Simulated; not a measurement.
# Au2Pb2, a composed functional: a self-consistent calculation at fixed positions

Program: an electronic-structure code (development build), plane waves with its own PAW datasets. The cell is a known structure type with other elements put in, then strained and with its atoms displaced. It was generated, and needn't be a real material.

## Input

Lengths are in Å, energies in eV and positions fractional. Keys for the starting density, mixing and convergence are left out.

```yaml
crystal:
  lattice:
    - [2.123829, 3.744871, 0.008852]
    - [-2.109701, 3.736715, -0.011572]
    - [0.028891, -0.002221, 6.091877]
  atoms:
    - { symbol: Au, position: [0.982654, 0.00842, 0.006618] }
    - { symbol: Au, position: [0.015417, 0.982022, 0.505577] }
    - { symbol: Pb, position: [0.334358, 0.32812, 0.249557] }
    - { symbol: Pb, position: [0.668958, 0.656514, 0.754257] }
kpoints:
  mp_grid: { grid: [5, 5, 3], shift: [0.5, 0.5, 0.5] }
magnetization:
  spin_polarized: false
scf:
  occupations: { method: methfessel_paxton, width: 0.0135 }
  lower_state_search: "off"
hamiltonian:
  pseudopotentials: { kind: paw }
  xc: { exchange: { pbe: 0.6, rpw86: 0.4 }, correlation: lyp }
basis:
  ecutwfc: 420
```

## Result

- Free energy: -50182.4173 eV per cell, -12545.6043 eV per atom (its zero depends on the PAW datasets)
- Energy extrapolated to zero smearing: -50182.4173 eV per cell
- Valence electrons: 66
- k-points at the start of the run: 38
- Spin: not polarised

Electrons near each atom are the smooth valence density's integral over a sphere (radii in Å: Au 1.40, Pb 1.40). The spheres may overlap, only waves up to 11 Å⁻¹ are summed, and the values aren't ionic charges.

| Atom | Electrons |
|---|---|
| Au 1 | 17.93 |
| Au 2 | 17.92 |
| Pb 3 | 12.09 |
| Pb 4 | 12.09 |

Long-wave Fourier components of the smooth valence density, as its integral over the cell times exp(-iG·r), in electrons:

| h k l | d, Å | Re | Im |
|---|---|---|---|
| 0 0 1 | 6.092 | 0.34 | -0.11 |
| 1 1 0 | 3.741 | 18.7 | 0.66 |
| 1 0 0 | 3.691 | 18.3 | 0.26 |
| 0 1 0 | 3.678 | 18.0 | 0.37 |
| 1 1 -1 | 3.189 | -14.0 | -0.12 |
| 1 1 1 | 3.187 | 13.7 | 0.77 |
| 1 0 1 | 3.168 | -13.8 | 2.76 |
| 0 1 -1 | 3.161 | 13.5 | -1.15 |
| 1 0 -1 | 3.145 | 13.4 | 2.62 |
| 0 1 1 | 3.137 | -13.6 | -2.59 |
| 0 0 2 | 3.046 | 8.59 | -1.46 |
| 1 1 -2 | 2.363 | 23.1 | 2.35 |
| 1 1 2 | 2.361 | 23.7 | -0.66 |
| 1 0 2 | 2.358 | 23.1 | -1.44 |

This state isn't known to be the ground state.
